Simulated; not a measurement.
# C2H5, PBEsol: a self-consistent calculation at fixed positions

Program: an electronic-structure code (development build), plane waves with its own PAW datasets. The system is an isolated atom, molecule or cluster in a periodic box.

## Input

Lengths are in Å, energies in eV and positions fractional. Keys for the starting density, mixing and convergence are left out.

```yaml
crystal:
  lattice:
    - [11.639532, 0.0, 0.0]
    - [0.0, 12.179185, 0.0]
    - [0.0, 0.0, 11.721479]
  atoms:
    - { symbol: C, position: [0.491566993, 0.518440267, 0.455820464] }
    - { symbol: C, position: [0.501694989, 0.474949093, 0.582589133], spin: 1.0 }
    - { symbol: H, position: [0.509610167, 0.602711759, 0.457311382] }
    - { symbol: H, position: [0.55130677, 0.475653312, 0.406251658] }
    - { symbol: H, position: [0.406744041, 0.507681921, 0.426955802] }
    - { symbol: H, position: [0.450059305, 0.397288241, 0.591789198] }
    - { symbol: H, position: [0.593255959, 0.453140303, 0.593748342] }
kpoints:
  mp_grid: { grid: [1, 1, 1], shift: [0.0, 0.0, 0.0] }
magnetization:
  spin_polarized: true
scf:
  occupations: { method: gaussian, width: 0.1728 }
hamiltonian:
  pseudopotentials: { kind: paw }
  xc: pbesol
basis:
  ecutwfc: 420
```

## Result

- Free energy: -570.0807 eV per cell, -81.4401 eV per atom (its zero depends on the PAW datasets)
- Energy extrapolated to zero smearing: -570.0807 eV per cell
- Valence electrons: 13
- k-points at the start of the run: 1
- Spin: collinear
- Total spin moment of the cell: about 1.0 μB

Electrons near each atom are the smooth valence density's integral over a sphere (radii in Å: C 1.06, H 0.66). The spheres may overlap, only waves up to 11 Å⁻¹ are summed, and the values aren't ionic charges. The spin moments are the program's own, from other spheres that don't overlap.

| Atom | Electrons | Spin moment, μB |
|---|---|---|
| C 1 | 4.69 | 0.00 |
| C 2 | 4.08 | 0.18 |
| H 3 | 0.92 | 0.01 |
| H 4 | 0.92 | 0.02 |
| H 5 | 0.92 | 0.00 |
| H 6 | 0.83 | 0.00 |
| H 7 | 0.85 | 0.00 |

Long-wave Fourier components of the smooth valence density, as its integral over the cell times exp(-iG·r), in electrons:

| h k l | d, Å | Re | Im |
|---|---|---|---|
| 0 1 0 | 12.179 | -12.1 | -0.51 |
| 0 0 1 | 11.722 | -11.3 | 0.76 |
| 1 0 0 | 11.639 | -12.2 | -0.12 |
| 0 1 1 | 8.445 | 11.4 | -0.34 |
| 0 1 -1 | 8.445 | 9.53 | 0.95 |
| 1 1 0 | 8.415 | 11.4 | 0.53 |
| 1 -1 0 | 8.415 | 11.3 | -0.34 |
| 1 0 1 | 8.259 | 10.3 | -0.56 |
| 1 0 -1 | 8.259 | 10.8 | 0.85 |
| 1 1 1 | 6.836 | -10.5 | 0.20 |
| 1 1 -1 | 6.836 | -9.24 | -0.94 |
| 1 -1 1 | 6.836 | -8.64 | 0.76 |
| 1 -1 -1 | 6.836 | -10.9 | -0.51 |
| 0 2 0 | 6.090 | 9.78 | 0.89 |

This state isn't known to be the ground state.
